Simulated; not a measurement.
# Co8Er4, PBE: a self-consistent calculation at fixed positions

Program: an electronic-structure code (development build), plane waves with its own PAW datasets. The cell is a known structure type with other elements put in, then strained and with its atoms displaced. It was generated, and needn't be a real material.

## Input

Lengths are in Å, energies in eV and positions fractional. Keys for the starting density, mixing and convergence are left out.

```yaml
crystal:
  lattice:
    - [2.734874, 4.489967, -0.007567]
    - [-2.607679, 4.416531, 0.033199]
    - [-0.066548, 0.024159, 8.58369]
  atoms:
    - { symbol: Co, position: [0.001961, 0.022845, 0.006411] }
    - { symbol: Co, position: [0.982204, 0.004133, 0.497765] }
    - { symbol: Co, position: [0.817431, 0.843357, 0.250039] }
    - { symbol: Co, position: [0.168496, 0.638367, 0.742368] }
    - { symbol: Co, position: [0.314471, 0.846478, 0.2612] }
    - { symbol: Co, position: [0.159496, 0.163928, 0.749863] }
    - { symbol: Co, position: [0.838912, 0.326996, 0.252436] }
    - { symbol: Co, position: [0.6766, 0.16653, 0.747246] }
    - { symbol: Er, position: [0.350789, 0.335767, 0.056938] }
    - { symbol: Er, position: [0.678186, 0.665461, 0.547902] }
    - { symbol: Er, position: [0.337412, 0.328517, 0.440307] }
    - { symbol: Er, position: [0.641544, 0.677969, 0.936752] }
kpoints:
  mp_grid: { grid: [4, 4, 2], shift: [0.5, 0.0, 0.0] }
magnetization:
  spin_polarized: false
scf:
  occupations: { method: fermi_dirac }
  lower_state_search: "off"
hamiltonian:
  pseudopotentials: { kind: paw }
  xc: pbe
basis:
  ecutwfc: 420
```

## Result

- Free energy: -89352.9908 eV per cell, -7446.0826 eV per atom (its zero depends on the PAW datasets)
- Energy extrapolated to zero smearing: -89351.5890 eV per cell
- Valence electrons: 224
- k-points at the start of the run: 16
- Spin: not polarised

Electrons near each atom are the smooth valence density's integral over a sphere (radii in Å: Co 1.39, Er 1.40). The spheres may overlap, only waves up to 11 Å⁻¹ are summed, and the values aren't ionic charges.

| Atom | Electrons |
|---|---|
| Co 1 | 16.51 |
| Co 2 | 16.60 |
| Co 3 | 16.55 |
| Co 4 | 16.49 |
| Co 5 | 16.54 |
| Co 6 | 16.53 |
| Co 7 | 16.58 |
| Co 8 | 16.51 |
| Er 9 | 20.11 |
| Er 10 | 20.12 |
| Er 11 | 20.14 |
| Er 12 | 20.10 |

Long-wave Fourier components of the smooth valence density, as its integral over the cell times exp(-iG·r), in electrons:

| h k l | d, Å | Re | Im |
|---|---|---|---|
| 0 0 1 | 8.583 | -3.05 | -1.55 |
| 1 0 0 | 4.638 | 7.11 | 2.12 |
| 0 1 0 | 4.524 | 10.1 | -4.91 |
| 1 1 0 | 4.452 | 10.1 | -0.02 |
| 0 0 2 | 4.291 | -5.33 | 2.86 |
| 1 0 -1 | 4.098 | -7.78 | -2.63 |
| 1 0 1 | 4.063 | 0.05 | -2.29 |
| 0 1 1 | 4.029 | 4.05 | -6.54 |
| 0 1 -1 | 3.976 | -3.30 | 2.03 |
| 1 1 1 | 3.962 | -0.78 | -4.46 |
| 1 1 -1 | 3.942 | 6.83 | -1.38 |
| 1 0 -2 | 3.166 | -14.0 | 5.83 |
| 0 1 2 | 3.139 | -11.9 | 1.71 |
| 1 0 2 | 3.134 | -12.5 | -2.50 |

This state isn't known to be the ground state.
